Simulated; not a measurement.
# TiRb2Cl6, r2SCAN +U: a self-consistent calculation at fixed positions

Program: an electronic-structure code (development build), plane waves with its own PAW datasets. The cell is a slab in vacuum. It was generated, and needn't be a real material.

## Input

Lengths are in Å, energies in eV and positions fractional. Keys for the starting density, mixing and convergence are left out.

```yaml
crystal:
  lattice:
    - [7.054323, 0.0, 0.0]
    - [3.608007, -6.053036, 0.0]
    - [0.0, 0.0, 19.84753177]
  atoms:
    - { symbol: Ti, position: [0.157411, 0.169335, 0.49859241] }
    - { symbol: Rb, position: [0.499434, 0.500205, 0.57173516] }
    - { symbol: Rb, position: [0.827412, 0.826636, 0.42826484] }
    - { symbol: Cl, position: [0.324302, 0.312794, 0.43357448] }
    - { symbol: Cl, position: [0.479208, 0.016557, 0.56807248] }
    - { symbol: Cl, position: [0.004914, 0.010524, 0.56751333] }
    - { symbol: Cl, position: [0.85428, 0.322314, 0.43252642] }
    - { symbol: Cl, position: [0.011265, 0.468514, 0.56600038] }
    - { symbol: Cl, position: [0.317498, 0.853192, 0.43425933] }
kpoints:
  mp_grid: { grid: [3, 3, 1], shift: [0.0, 0.0, 0.0] }
magnetization:
  spin_polarized: false
scf:
  occupations: { method: fermi_dirac, width: 0.0405 }
hamiltonian:
  pseudopotentials: { kind: paw }
  xc: r2scan
  hubbard:
    projectors: atomic
    sites: [{ species: Ti, l: d, u: 3.88, j: 0.66 }]
efield:
  axis: 3
  dipole_correction: true
basis:
  ecutwfc: 500
```

## Result

- Free energy: -15576.3799 eV per cell, -1730.7089 eV per atom (its zero depends on the PAW datasets)
- Energy extrapolated to zero smearing: -15576.3799 eV per cell
- Valence electrons: 72
- k-points at the start of the run: 5
- Spin: not polarised

Electrons near each atom are the smooth valence density's integral over a sphere (radii in Å: Ti 1.40, Rb 1.40, Cl 1.28). The spheres may overlap, only waves up to 11 Å⁻¹ are summed, and the values aren't ionic charges.

| Atom | Electrons |
|---|---|
| Ti 1 | 11.17 |
| Rb 2 | 7.44 |
| Rb 3 | 7.44 |
| Cl 4 | 6.28 |
| Cl 5 | 6.25 |
| Cl 6 | 6.26 |
| Cl 7 | 6.29 |
| Cl 8 | 6.29 |
| Cl 9 | 6.28 |

Eigenvalues of the Hubbard occupation matrices (for one spin):

- Ti 1 3d: 0.24 0.24 0.25 0.53 0.54

Long-wave Fourier components of the smooth valence density, as its integral over the cell times exp(-iG·r), in electrons:

| h k l | d, Å | Re | Im |
|---|---|---|---|
| 0 0 1 | 19.848 | -65.4 | -0.01 |
| 0 0 2 | 9.924 | 47.9 | 0.06 |
| 0 0 3 | 6.616 | -24.9 | -0.18 |
| 1 1 0 | 6.130 | -6.05 | -10.8 |
| 1 0 0 | 6.059 | 6.31 | -9.77 |
| 0 1 0 | 6.053 | 5.97 | -11.0 |
| 1 1 1 | 5.857 | 6.40 | 12.2 |
| 1 1 -1 | 5.857 | 5.35 | 8.90 |
| 1 0 1 | 5.795 | -5.47 | 8.14 |
| 1 0 -1 | 5.795 | -6.93 | 11.1 |
| 0 1 1 | 5.790 | -4.87 | 9.40 |
| 0 1 -1 | 5.790 | -6.72 | 11.9 |
| 1 1 2 | 5.215 | -6.26 | -12.6 |
| 1 1 -2 | 5.215 | -4.56 | -7.05 |

This state isn't known to be the ground state.
